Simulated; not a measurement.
# Pt2Bi2As2Se4, a composed functional: a self-consistent calculation at fixed positions

Program: an electronic-structure code (development build), plane waves with its own PAW datasets. The cell is a known structure type with other elements put in, then strained and with its atoms displaced. It was generated, and needn't be a real material.

## Input

Lengths are in Å, energies in eV and positions fractional. Keys for the starting density, mixing and convergence are left out.

```yaml
crystal:
  lattice:
    - [4.164354, -0.023327, -0.000705]
    - [2.131477, -8.758283, -0.030864]
    - [0.001099, -0.022494, -6.281772]
  atoms:
    - { symbol: Pt, position: [0.238856, 0.645607, 0.763276] }
    - { symbol: Pt, position: [0.863714, 0.37039, 0.260207] }
    - { symbol: Bi, position: [0.4969, 0.101645, 0.726216] }
    - { symbol: Bi, position: [0.581242, 0.917782, 0.272147] }
    - { symbol: As, position: [0.2497, 0.547854, 0.140741] }
    - { symbol: As, position: [0.825131, 0.456933, 0.63814] }
    - { symbol: Se, position: [0.486898, 0.163668, 0.366933] }
    - { symbol: Se, position: [0.645908, 0.831044, 0.853838] }
    - { symbol: Se, position: [0.15596, 0.760227, 0.353207] }
    - { symbol: Se, position: [0.97418, 0.216164, 0.845944] }
kpoints:
  mp_grid: { grid: [5, 2, 3], shift: [0.5, 0.5, 0.5] }
magnetization:
  spin_polarized: false
scf:
  occupations: { method: fermi_dirac }
  lower_state_search: "off"
hamiltonian:
  pseudopotentials: { kind: paw }
  xc:
    exchange: { pbe: { weight: 1.0, kappa: 1.24, mu: 0.185 } }
    correlation: pbesol
basis:
  ecutwfc: 420
```

## Result

- Free energy: -81236.0047 eV per cell, -8123.6005 eV per atom (its zero depends on the PAW datasets)
- Energy extrapolated to zero smearing: -81235.9429 eV per cell
- Valence electrons: 160
- k-points at the start of the run: 15
- Spin: not polarised

Electrons near each atom are the smooth valence density's integral over a sphere (radii in Å: Pt 1.40, Bi 1.40, As 1.40, Se 1.40). The spheres may overlap, only waves up to 11 Å⁻¹ are summed, and the values aren't ionic charges.

| Atom | Electrons |
|---|---|
| Pt 1 | 16.87 |
| Pt 2 | 16.85 |
| Bi 3 | 13.40 |
| Bi 4 | 13.27 |
| As 5 | 14.07 |
| As 6 | 13.93 |
| Se 7 | 15.59 |
| Se 8 | 15.14 |
| Se 9 | 15.34 |
| Se 10 | 15.41 |

Long-wave Fourier components of the smooth valence density, as its integral over the cell times exp(-iG·r), in electrons:

| h k l | d, Å | Re | Im |
|---|---|---|---|
| 0 1 0 | 8.746 | -6.89 | 0.69 |
| 0 0 1 | 6.282 | -4.91 | 0.98 |
| 0 1 1 | 5.119 | -3.22 | 8.05 |
| 0 1 -1 | 5.085 | -1.23 | 3.66 |
| 0 2 0 | 4.373 | -13.3 | -5.32 |
| 1 1 0 | 4.061 | -10.4 | 4.11 |
| 1 0 0 | 4.041 | -4.72 | 0.80 |
| 0 2 1 | 3.601 | 20.8 | -4.40 |
| 0 2 -1 | 3.577 | -22.0 | 5.04 |
| 1 1 1 | 3.413 | 13.2 | -6.38 |
| 1 1 -1 | 3.408 | -12.5 | 0.16 |
| 1 2 0 | 3.407 | -53.3 | 19.3 |
| 1 0 -1 | 3.401 | 12.4 | -4.91 |
| 1 0 1 | 3.396 | -2.51 | 0.90 |

This state isn't known to be the ground state.
